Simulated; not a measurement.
# YPb3, a composed functional: a self-consistent calculation at fixed positions

Program: an electronic-structure code (development build), plane waves with its own PAW datasets. The cell matches entry 1522335 of the Crystallography Open Database, at 0.998 times its volume per atom.

## Input

Lengths are in Å, energies in eV and positions fractional. Keys for the starting density, mixing and convergence are left out.

```yaml
crystal:
  lattice:
    - [4.810878, 0.0, 0.0]
    - [0.0, 4.810878, 0.0]
    - [0.0, 0.0, 4.810878]
  atoms:
    - { symbol: "Y", position: [0.0, 0.0, 0.0] }
    - { symbol: Pb, position: [0.0, 0.5, 0.5] }
    - { symbol: Pb, position: [0.5, 0.0, 0.5] }
    - { symbol: Pb, position: [0.5, 0.5, 0.0] }
kpoints:
  mp_grid: { grid: [4, 4, 4], shift: [0.0, 0.0, 0.0] }
magnetization:
  spin_polarized: false
scf:
  occupations: { method: fermi_dirac }
  lower_state_search: "off"
hamiltonian:
  pseudopotentials: { kind: paw }
  xc: { exchange: slater, correlation: lda }
basis:
  ecutwfc: 420
```

## Result

- Free energy: -38554.0501 eV per cell, -9638.5125 eV per atom (its zero depends on the PAW datasets)
- Energy extrapolated to zero smearing: -38554.0152 eV per cell
- Valence electrons: 53
- k-points at the start of the run: 10
- Spin: not polarised

Electrons near each atom are the smooth valence density's integral over a sphere (radii in Å: Y 1.40, Pb 1.40). The spheres may overlap, only waves up to 11 Å⁻¹ are summed, and the values aren't ionic charges.

| Atom | Electrons |
|---|---|
| Y 1 | 8.81 |
| Pb 2 | 12.10 |
| Pb 3 | 12.10 |
| Pb 4 | 12.10 |

Long-wave Fourier components of the smooth valence density, as its integral over the cell times exp(-iG·r), in electrons:

| h k l | d, Å | Re | Im |
|---|---|---|---|
| 0 0 1 | 4.811 | -2.86 | 0.00 |
| 0 1 0 | 4.811 | -2.86 | 0.00 |
| 1 0 0 | 4.811 | -2.86 | 0.00 |
| 0 1 1 | 3.402 | -2.57 | 0.00 |
| 0 1 -1 | 3.402 | -2.57 | 0.00 |
| 1 0 1 | 3.402 | -2.57 | 0.00 |
| 1 0 -1 | 3.402 | -2.57 | 0.00 |
| 1 1 0 | 3.402 | -2.57 | 0.00 |
| 1 -1 0 | 3.402 | -2.57 | 0.00 |
| 1 1 1 | 2.778 | 25.3 | 0.00 |
| 1 1 -1 | 2.778 | 25.3 | 0.00 |
| 1 -1 1 | 2.778 | 25.3 | 0.00 |
| 1 -1 -1 | 2.778 | 25.3 | 0.00 |
| 0 0 2 | 2.405 | 20.9 | 0.00 |

This state isn't known to be the ground state.
